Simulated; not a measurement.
# F2O4S2Na, r2SCAN: a self-consistent calculation at fixed positions

Program: an electronic-structure code (development build), plane waves with its own PAW datasets. The cell is a crystal's, with a point defect. It was generated, and needn't be a real material.

## Input

Lengths are in Å, energies in eV and positions fractional. Keys for the starting density, mixing and convergence are left out.

```yaml
crystal:
  lattice:
    - [6.583357, 0.031881, -0.011972]
    - [0.026191, 5.416869, -0.037356]
    - [-1.300923, -0.035698, 4.25535]
  atoms:
    - { symbol: F, position: [0.876307, 0.247389, 0.780833] }
    - { symbol: F, position: [0.132833, 0.741674, 0.23679] }
    - { symbol: O, position: [0.704488, 0.045499, 0.336059] }
    - { symbol: O, position: [0.290888, 0.5486, 0.659526] }
    - { symbol: O, position: [0.297822, 0.962203, 0.684941] }
    - { symbol: O, position: [0.686336, 0.461474, 0.331483] }
    - { symbol: S, position: [0.831663, 0.240434, 0.414207] }
    - { symbol: S, position: [0.174819, 0.758638, 0.58081] }
    - { symbol: Na, position: [0.701901, 0.755966, 0.839266] }
kpoints:
  mp_grid: { grid: [3, 4, 4], shift: [0.5, 0.5, 0.0] }
magnetization:
  spin_polarized: false
scf:
  occupations: { method: fermi_dirac }
  lower_state_search: "off"
hamiltonian:
  pseudopotentials: { kind: paw }
  xc: r2scan
basis:
  ecutwfc: 500
```

## Result

- Free energy: -7188.3024 eV per cell, -798.7003 eV per atom (its zero depends on the PAW datasets)
- Energy extrapolated to zero smearing: -7188.2167 eV per cell
- Valence electrons: 59
- k-points at the start of the run: 24
- Spin: not polarised

Electrons near each atom are the smooth valence density's integral over a sphere (radii in Å: F 0.96, O 0.95, S 1.32, Na 1.40). The spheres may overlap, only waves up to 11 Å⁻¹ are summed, and the values aren't ionic charges.

| Atom | Electrons |
|---|---|
| F 1 | 6.86 |
| F 2 | 6.95 |
| O 3 | 6.16 |
| O 4 | 6.09 |
| O 5 | 6.06 |
| O 6 | 5.86 |
| S 7 | 9.17 |
| S 8 | 10.28 |
| Na 9 | 8.09 |

Long-wave Fourier components of the smooth valence density, as its integral over the cell times exp(-iG·r), in electrons:

| h k l | d, Å | Re | Im |
|---|---|---|---|
| 1 0 0 | 6.292 | 4.16 | 7.04 |
| 0 1 0 | 5.416 | 0.52 | 7.72 |
| 0 0 1 | 4.253 | -10.8 | 6.19 |
| 1 0 -1 | 4.132 | -5.68 | 5.26 |
| 1 1 0 | 4.115 | 13.2 | -1.78 |
| 1 -1 0 | 4.094 | -12.6 | 3.12 |
| 0 1 -1 | 3.368 | 2.23 | 1.90 |
| 0 1 1 | 3.323 | -1.44 | 4.12 |
| 1 1 -1 | 3.312 | -19.1 | 4.02 |
| 1 -1 -1 | 3.259 | 17.0 | -4.18 |
| 2 0 0 | 3.146 | -23.6 | -4.60 |
| 1 0 1 | 3.123 | 4.79 | 2.48 |
| 2 0 -1 | 2.983 | 20.6 | 3.96 |
| 2 1 0 | 2.727 | 13.8 | -4.98 |

This state isn't known to be the ground state.
